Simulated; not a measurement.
# Hg2I4, PBE: a self-consistent calculation at fixed positions

Program: an electronic-structure code (development build), plane waves with its own PAW datasets. The cell is strained, with displaced atoms. It was generated, and needn't be a real material.

## Input

Lengths are in Å, energies in eV and positions fractional. Keys for the starting density, mixing and convergence are left out.

```yaml
crystal:
  lattice:
    - [4.45763, -0.014508, -0.024031]
    - [-0.014508, 4.392205, 0.066655]
    - [-0.067914, 0.188375, 12.580761]
  atoms:
    - { symbol: Hg, position: [0.243967, 0.747823, 0.250619] }
    - { symbol: Hg, position: [0.746714, 0.248025, 0.742921] }
    - { symbol: I, position: [0.23275, 0.245593, 0.393808] }
    - { symbol: I, position: [0.249964, 0.242414, 0.891366] }
    - { symbol: I, position: [0.756268, 0.765988, 0.606166] }
    - { symbol: I, position: [0.760697, 0.747144, 0.110724] }
kpoints:
  mp_grid: { grid: [4, 4, 2], shift: [0.0, 0.0, 0.0] }
magnetization:
  spin_polarized: false
scf:
  occupations: { method: fermi_dirac }
  lower_state_search: "off"
hamiltonian:
  pseudopotentials: { kind: paw }
  xc: pbe
basis:
  ecutwfc: 420
```

## Result

- Free energy: -57680.2518 eV per cell, -9613.3753 eV per atom (its zero depends on the PAW datasets)
- Energy extrapolated to zero smearing: -57680.2513 eV per cell
- Valence electrons: 108
- k-points at the start of the run: 20
- Spin: not polarised

Electrons near each atom are the smooth valence density's integral over a sphere (radii in Å: Hg 1.40, I 1.40). The spheres may overlap, only waves up to 11 Å⁻¹ are summed, and the values aren't ionic charges.

| Atom | Electrons |
|---|---|
| Hg 1 | 18.52 |
| Hg 2 | 18.52 |
| I 3 | 15.06 |
| I 4 | 15.04 |
| I 5 | 15.07 |
| I 6 | 15.06 |

Long-wave Fourier components of the smooth valence density, as the integral over the cell of the density times exp(-iG·r), in electrons:

| h k l | d, Å | Re | Im |
|---|---|---|---|
| 0 0 1 | 12.576 | -1.37 | -0.19 |
| 0 0 2 | 6.288 | -22.6 | -1.47 |
| 1 0 0 | 4.457 | 3.09 | 0.03 |
| 0 1 0 | 4.391 | 2.03 | -0.06 |
| 1 0 -1 | 4.215 | 29.4 | 1.19 |
| 0 0 3 | 4.192 | 0.72 | 0.38 |
| 1 0 1 | 4.187 | -30.9 | -2.79 |
| 0 1 1 | 4.185 | 30.1 | 2.08 |
| 0 1 -1 | 4.107 | -31.8 | -0.92 |
| 1 0 -2 | 3.655 | -46.8 | -0.28 |
| 0 1 2 | 3.652 | 44.8 | -0.46 |
| 1 0 2 | 3.618 | 47.1 | -0.21 |
| 0 1 -2 | 3.550 | -43.1 | -0.26 |
| 0 0 4 | 3.144 | -12.6 | 2.61 |

This state isn't known to be the ground state.
